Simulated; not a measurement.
# Sn4C4Zn3Cd, a composed functional: a self-consistent calculation at fixed positions

Program: an electronic-structure code (development build), plane waves with its own PAW datasets. The cell is a crystal's, with a point defect. It was generated, and needn't be a real material.

## Input

Lengths are in Å, energies in eV and positions fractional. Keys for the starting density, mixing and convergence are left out.

```yaml
crystal:
  lattice:
    - [6.183004, 3.697767, 0.011007]
    - [-1.987087, 3.569743, -0.060602]
    - [0.075, -0.103281, 8.398065]
  atoms:
    - { symbol: Sn, position: [0.145942, 0.556151, 0.27992] }
    - { symbol: Sn, position: [0.690954, 0.957423, 0.283178] }
    - { symbol: Sn, position: [0.323805, 0.000465, 0.755944] }
    - { symbol: Sn, position: [0.807452, 0.473486, 0.700947] }
    - { symbol: C, position: [0.011615, 0.966322, 0.991155] }
    - { symbol: C, position: [0.485473, 0.514439, 0.982061] }
    - { symbol: C, position: [0.015398, 0.089096, 0.488934] }
    - { symbol: C, position: [0.480514, 0.464537, 0.499727] }
    - { symbol: Zn, position: [0.170544, 0.488111, 0.731087] }
    - { symbol: Zn, position: [0.663819, 0.028407, 0.763187] }
    - { symbol: Zn, position: [0.336719, 0.0872, 0.219761] }
    - { symbol: Cd, position: [0.852734, 0.438424, 0.242204] }
kpoints:
  mp_grid: { grid: [3, 5, 2], shift: [0.5, 0.5, 0.0] }
magnetization:
  spin_polarized: false
scf:
  occupations: { method: fermi_dirac }
  lower_state_search: "off"
hamiltonian:
  pseudopotentials: { kind: paw }
  xc: { exchange: r2scan, correlation: pbe }
basis:
  ecutwfc: 500
```

## Result

- Free energy: -43371.7483 eV per cell, -3614.3124 eV per atom (its zero depends on the PAW datasets)
- Energy extrapolated to zero smearing: -43371.6355 eV per cell
- Valence electrons: 128
- k-points at the start of the run: 16
- Spin: not polarised

Electrons near each atom are the smooth valence density's integral over a sphere (radii in Å: Sn 1.40, C 1.06, Zn 1.40, Cd 1.40). The spheres may overlap, only waves up to 11 Å⁻¹ are summed, and the values aren't ionic charges.

| Atom | Electrons |
|---|---|
| Sn 1 | 12.51 |
| Sn 2 | 12.41 |
| Sn 3 | 12.34 |
| Sn 4 | 12.35 |
| C 5 | 2.97 |
| C 6 | 2.99 |
| C 7 | 3.12 |
| C 8 | 3.02 |
| Zn 9 | 11.48 |
| Zn 10 | 11.58 |
| Zn 11 | 11.23 |
| Cd 12 | 19.40 |

Long-wave Fourier components of the smooth valence density, as its integral over the cell times exp(-iG·r), in electrons:

| h k l | d, Å | Re | Im |
|---|---|---|---|
| 0 0 1 | 8.395 | -5.82 | -7.11 |
| 1 0 0 | 7.201 | 6.82 | 5.82 |
| 1 0 1 | 5.476 | 3.39 | -13.1 |
| 1 0 -1 | 5.455 | -10.2 | 6.84 |
| 0 0 2 | 4.198 | -69.8 | -1.71 |
| 0 1 0 | 4.082 | -6.54 | -10.4 |
| 0 1 -1 | 3.715 | 6.94 | -5.25 |
| 1 0 2 | 3.632 | -4.74 | -7.79 |
| 0 1 1 | 3.629 | 4.69 | 7.07 |
| 1 0 -2 | 3.620 | -4.83 | -3.04 |
| 2 0 0 | 3.600 | -29.0 | 5.19 |
| 1 1 0 | 3.600 | -24.5 | -3.76 |
| 1 -1 0 | 3.505 | -29.6 | -2.96 |
| 1 1 -1 | 3.338 | 3.49 | -7.21 |

This state isn't known to be the ground state.
